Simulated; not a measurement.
# Al2Si2O6, PBE: a self-consistent calculation at fixed positions

Program: an electronic-structure code (development build), plane waves with its own PAW datasets. The cell is a known structure type with other elements put in, at an estimated volume. It was generated, and needn't be a real material.

## Input

Lengths are in Å, energies in eV and positions fractional. Keys for the starting density, mixing and convergence are left out.

```yaml
crystal:
  lattice:
    - [0.0, -2.912349, 4.248927]
    - [2.40445, -1.643284, -4.248927]
    - [3.113474, 1.643284, 4.248927]
  atoms:
    - { symbol: Al, position: [0.6383, 0.3617, 0.0851] }
    - { symbol: Al, position: [0.3617, 0.6383, 0.9149] }
    - { symbol: Si, position: [0.8488, 0.1512, 0.4536] }
    - { symbol: Si, position: [0.1512, 0.8488, 0.5464] }
    - { symbol: O, position: [0.04, 0.557, 0.744] }
    - { symbol: O, position: [0.443, 0.227, 0.744] }
    - { symbol: O, position: [0.773, 0.96, 0.744] }
    - { symbol: O, position: [0.96, 0.443, 0.256] }
    - { symbol: O, position: [0.557, 0.773, 0.256] }
    - { symbol: O, position: [0.227, 0.04, 0.256] }
kpoints:
  mp_grid: { grid: [4, 4, 4], shift: [0.0, 0.0, 0.0] }
magnetization:
  spin_polarized: false
scf:
  occupations: { method: cold, width: 0.1247 }
  lower_state_search: "off"
hamiltonian:
  pseudopotentials: { kind: paw }
  xc: pbe
basis:
  ecutwfc: 420
```

## Result

- Free energy: -5754.8776 eV per cell, -575.4878 eV per atom (its zero depends on the PAW datasets)
- Energy extrapolated to zero smearing: -5754.8711 eV per cell
- Valence electrons: 50
- k-points at the start of the run: 14
- Spin: not polarised

Electrons near each atom are the smooth valence density's integral over a sphere (radii in Å: Al 1.40, Si 1.40, O 0.95). The spheres may overlap, only waves up to 11 Å⁻¹ are summed, and the values aren't ionic charges.

| Atom | Electrons |
|---|---|
| Al 1 | 2.29 |
| Al 2 | 2.29 |
| Si 3 | 3.94 |
| Si 4 | 3.94 |
| O 5 | 5.70 |
| O 6 | 5.70 |
| O 7 | 5.70 |
| O 8 | 5.70 |
| O 9 | 5.70 |
| O 10 | 5.70 |

Long-wave Fourier components of the smooth valence density, as its integral over the cell times exp(-iG·r), in electrons:

| h k l | d, Å | Re | Im |
|---|---|---|---|
| 0 0 1 | 4.648 | -2.97 | 0.00 |
| 1 -1 1 | 4.249 | 2.61 | 0.00 |
| 0 1 0 | 4.249 | 2.61 | 0.00 |
| 1 0 0 | 4.249 | 2.61 | 0.00 |
| 0 1 -1 | 3.758 | -5.26 | 0.00 |
| 1 0 1 | 3.758 | -5.26 | 0.00 |
| 1 -1 0 | 3.758 | -5.26 | 0.00 |
| 1 -1 2 | 2.747 | 1.69 | 0.00 |
| 1 0 -1 | 2.747 | 1.69 | 0.00 |
| 0 1 1 | 2.747 | 1.69 | 0.00 |
| 1 -2 1 | 2.576 | -9.91 | 0.00 |
| 2 -1 1 | 2.576 | -9.91 | 0.00 |
| 1 1 0 | 2.576 | -9.91 | 0.00 |
| 0 1 -2 | 2.365 | -1.00 | 0.00 |

This state isn't known to be the ground state.
